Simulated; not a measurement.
# Li4H4Rh, r2SCAN: a self-consistent calculation at fixed positions

Program: an electronic-structure code (development build), plane waves with its own PAW datasets. The cell is strained, with displaced atoms. It was generated, and needn't be a real material.

## Input

Lengths are in Å, energies in eV and positions fractional. Keys for the starting density, mixing and convergence are left out.

```yaml
crystal:
  lattice:
    - [-0.028887, 0.046096, 4.055081]
    - [3.112494, -3.09263, 1.969768]
    - [3.208734, 3.159983, -2.014281]
  atoms:
    - { symbol: Li, position: [0.214035, 0.166504, 0.61194] }
    - { symbol: Li, position: [0.403681, 0.400535, 0.182954] }
    - { symbol: Li, position: [0.776208, 0.820751, 0.396739] }
    - { symbol: Li, position: [0.604892, 0.596178, 0.804291] }
    - { symbol: H, position: [0.279998, 0.787152, 0.349747] }
    - { symbol: H, position: [0.061698, 0.651237, 0.775017] }
    - { symbol: H, position: [0.706326, 0.228557, 0.635212] }
    - { symbol: H, position: [0.946531, 0.357528, 0.234381] }
    - { symbol: Rh, position: [0.009044, 0.00221, 0.990725] }
kpoints:
  mp_grid: { grid: [5, 4, 4], shift: [0.0, 0.0, 0.0] }
magnetization:
  spin_polarized: false
scf:
  occupations: { method: fermi_dirac, width: 0.0768 }
  lower_state_search: "off"
hamiltonian:
  pseudopotentials: { kind: paw }
  xc: r2scan
basis:
  ecutwfc: 500
```

## Result

- Free energy: -7303.1627 eV per cell, -811.4625 eV per atom (its zero depends on the PAW datasets)
- Energy extrapolated to zero smearing: -7303.1509 eV per cell
- Valence electrons: 33
- k-points at the start of the run: 42
- Spin: not polarised

Electrons near each atom are the smooth valence density's integral over a sphere (radii in Å: Li 1.40, H 0.66, Rh 1.40). The spheres may overlap, only waves up to 11 Å⁻¹ are summed, and the values aren't ionic charges.

| Atom | Electrons |
|---|---|
| Li 1 | 2.89 |
| Li 2 | 2.86 |
| Li 3 | 2.87 |
| Li 4 | 2.89 |
| H 5 | 0.67 |
| H 6 | 0.67 |
| H 7 | 0.67 |
| H 8 | 0.65 |
| Rh 9 | 16.28 |

Long-wave Fourier components of the smooth valence density, as its integral over the cell times exp(-iG·r), in electrons:

| h k l | d, Å | Re | Im |
|---|---|---|---|
| 0 0 1 | 4.509 | 11.1 | 0.92 |
| 0 1 0 | 4.413 | 11.4 | -0.13 |
| 1 0 0 | 3.445 | 10.5 | -0.62 |
| 1 0 -1 | 3.435 | 10.7 | -1.62 |
| 1 1 0 | 3.390 | 10.8 | -1.07 |
| 1 1 -1 | 3.374 | 10.4 | -1.28 |
| 0 1 1 | 3.160 | 8.44 | 0.44 |
| 0 1 -1 | 3.148 | 8.32 | -0.95 |
| 1 0 1 | 2.343 | 6.77 | -0.10 |
| 1 0 -2 | 2.334 | 12.4 | -1.48 |
| 1 -1 0 | 2.330 | 12.4 | -0.61 |
| 1 -1 -1 | 2.329 | 6.18 | -0.98 |
| 1 1 1 | 2.328 | 12.5 | 0.18 |
| 1 1 -2 | 2.312 | 6.39 | -0.97 |

This state isn't known to be the ground state.
